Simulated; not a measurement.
# Mg3Tm3Ga3, PBE: a self-consistent calculation at fixed positions

Program: an electronic-structure code (development build), plane waves with its own PAW datasets. The cell is a slab in vacuum. It was generated, and needn't be a real material.

## Input

Lengths are in Å, energies in eV and positions fractional. Keys for the starting density, mixing and convergence are left out.

```yaml
crystal:
  lattice:
    - [4.442043, 0.0, 0.0]
    - [0.490522, 6.990698, 0.0]
    - [0.0, 0.0, 14.455974]
  atoms:
    - { symbol: Mg, position: [0.481582, 0.621994, 0.380767] }
    - { symbol: Mg, position: [0.481508, 0.830771, 0.047561] }
    - { symbol: Mg, position: [0.486477, 0.151821, 0.170181] }
    - { symbol: Tm, position: [0.920242, 0.811991, 0.257049] }
    - { symbol: Tm, position: [0.004197, 0.486796, 0.046844] }
    - { symbol: Tm, position: [0.950507, 0.319778, 0.307017] }
    - { symbol: Ga, position: [0.512021, 0.035193, 0.346717] }
    - { symbol: Ga, position: [0.458069, 0.532589, 0.193637] }
    - { symbol: Ga, position: [0.019323, 0.03846, 0.049901] }
kpoints:
  mp_grid: { grid: [4, 3, 1], shift: [0.5, 0.5, 0.0] }
magnetization:
  spin_polarized: false
scf:
  occupations: { method: fermi_dirac }
  lower_state_search: "off"
hamiltonian:
  pseudopotentials: { kind: paw }
  xc: pbe
basis:
  ecutwfc: 420
```

## Result

- Free energy: -55853.4221 eV per cell, -6205.9358 eV per atom (its zero depends on the PAW datasets)
- Energy extrapolated to zero smearing: -55852.7931 eV per cell
- Valence electrons: 138
- k-points at the start of the run: 6
- Spin: not polarised

Electrons near each atom are the smooth valence density's integral over a sphere (radii in Å: Mg 1.40, Tm 1.40, Ga 1.40). The spheres may overlap, only waves up to 11 Å⁻¹ are summed, and the values aren't ionic charges.

| Atom | Electrons |
|---|---|
| Mg 1 | 8.89 |
| Mg 2 | 9.00 |
| Mg 3 | 9.06 |
| Tm 4 | 20.93 |
| Tm 5 | 20.80 |
| Tm 6 | 20.87 |
| Ga 7 | 11.98 |
| Ga 8 | 12.10 |
| Ga 9 | 11.91 |

Long-wave Fourier components of the smooth valence density, as the integral over the cell of the density times exp(-iG·r), in electrons:

| h k l | d, Å | Re | Im |
|---|---|---|---|
| 0 0 1 | 14.456 | 28.8 | -94.6 |
| 0 0 2 | 7.228 | -19.8 | -3.56 |
| 0 1 0 | 6.991 | -6.90 | 2.48 |
| 0 1 1 | 6.293 | -4.69 | 5.94 |
| 0 1 -1 | 6.293 | -5.66 | 0.25 |
| 0 1 2 | 5.025 | 0.32 | 5.85 |
| 0 1 -2 | 5.025 | -7.15 | -3.35 |
| 0 0 3 | 4.819 | 41.4 | -5.54 |
| 1 0 0 | 4.431 | 18.0 | 8.45 |
| 1 0 1 | 4.237 | 27.8 | -14.1 |
| 1 0 -1 | 4.237 | 7.29 | 1.86 |
| 0 1 3 | 3.967 | -1.65 | -1.14 |
| 0 1 -3 | 3.967 | 4.98 | -7.56 |
| 1 1 0 | 3.867 | -13.8 | -6.84 |

This state isn't known to be the ground state. Spin polarisation was switched off, and a magnetic state may lie much lower.
